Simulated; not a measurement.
# Cu3SbSe4, PBE with spin-orbit coupling: a self-consistent calculation at fixed positions

Program: an electronic-structure code (development build), plane waves with its own PAW datasets. The cell is strained, with displaced atoms. It was generated, and needn't be a real material.

## Input

Lengths are in Å, energies in eV and positions fractional. Keys for the starting density, mixing and convergence are left out.

```yaml
crystal:
  lattice:
    - [-0.051263, 5.742578, 0.058459]
    - [5.729898, -0.051263, 0.067334]
    - [2.772232, 2.787415, -5.770931]
  atoms:
    - { symbol: Cu, position: [0.452985, 0.490299, 0.016166], spin: 1, spin_axis: [0.39701, 0.39919, -0.82646] }
    - { symbol: Sb, position: [0.997979, 0.997488, 0.965282] }
    - { symbol: Se, position: [0.651728, 0.640669, 0.26774] }
    - { symbol: Se, position: [0.377442, 0.868791, 0.735154] }
    - { symbol: Se, position: [0.082809, 0.097636, 0.271697] }
    - { symbol: Se, position: [0.881939, 0.46933, 0.731173] }
    - { symbol: Cu, position: [0.698462, 0.20821, 0.524447], spin: 1, spin_axis: [0.39701, 0.39919, -0.82646] }
    - { symbol: Cu, position: [0.238731, 0.800209, 0.489645], spin: 1, spin_axis: [0.39701, 0.39919, -0.82646] }
kpoints:
  mp_grid: { grid: [4, 4, 3], shift: [0.0, 0.5, 0.0] }
magnetization:
  noncollinear: true
  spin_orbit: true
scf:
  occupations: { method: methfessel_paxton, width: 0.0208 }
hamiltonian:
  pseudopotentials: { kind: paw_fr }
  xc: pbe
basis:
  ecutwfc: 420
```

## Result

- Free energy: -48240.4520 eV per cell, -6030.0565 eV per atom (its zero depends on the PAW datasets)
- Energy extrapolated to zero smearing: -48240.4520 eV per cell
- Valence electrons: 136
- k-points at the start of the run: 48
- Spin: spinor wavefunctions, with every site's spin moment under 0.01 μB

Electrons near each atom are the smooth valence density's integral over a sphere (radii in Å: Cu 1.40, Sb 1.40, Se 1.40). The spheres may overlap, only waves up to 11 Å⁻¹ are summed, and the values aren't ionic charges.

| Atom | Electrons |
|---|---|
| Cu 1 | 18.28 |
| Sb 2 | 13.14 |
| Se 3 | 15.09 |
| Se 4 | 15.29 |
| Se 5 | 15.11 |
| Se 6 | 14.97 |
| Cu 7 | 18.51 |
| Cu 8 | 18.75 |

Long-wave Fourier components of the smooth valence density, as its integral over the cell times exp(-iG·r), in electrons:

| h k l | d, Å | Re | Im |
|---|---|---|---|
| 0 0 1 | 5.832 | -11.6 | 2.48 |
| 1 0 0 | 5.193 | -4.35 | -1.52 |
| 0 1 0 | 5.190 | 2.97 | 9.09 |
| 1 0 1 | 5.109 | -0.92 | -4.64 |
| 0 1 1 | 5.094 | -16.1 | -3.45 |
| 1 -1 0 | 4.092 | -2.93 | -9.07 |
| 1 1 1 | 4.019 | -4.89 | -1.08 |
| 1 1 0 | 3.358 | 46.5 | -32.4 |
| 1 -1 1 | 3.353 | 58.4 | -34.5 |
| 1 -1 -1 | 3.346 | 46.7 | 56.0 |
| 1 1 2 | 3.262 | 58.2 | 52.0 |
| 0 1 -1 | 3.253 | -13.5 | 0.34 |
| 1 0 -1 | 3.250 | -2.74 | -3.41 |
| 1 0 2 | 3.189 | -7.25 | 0.44 |

This state isn't known to be the ground state.
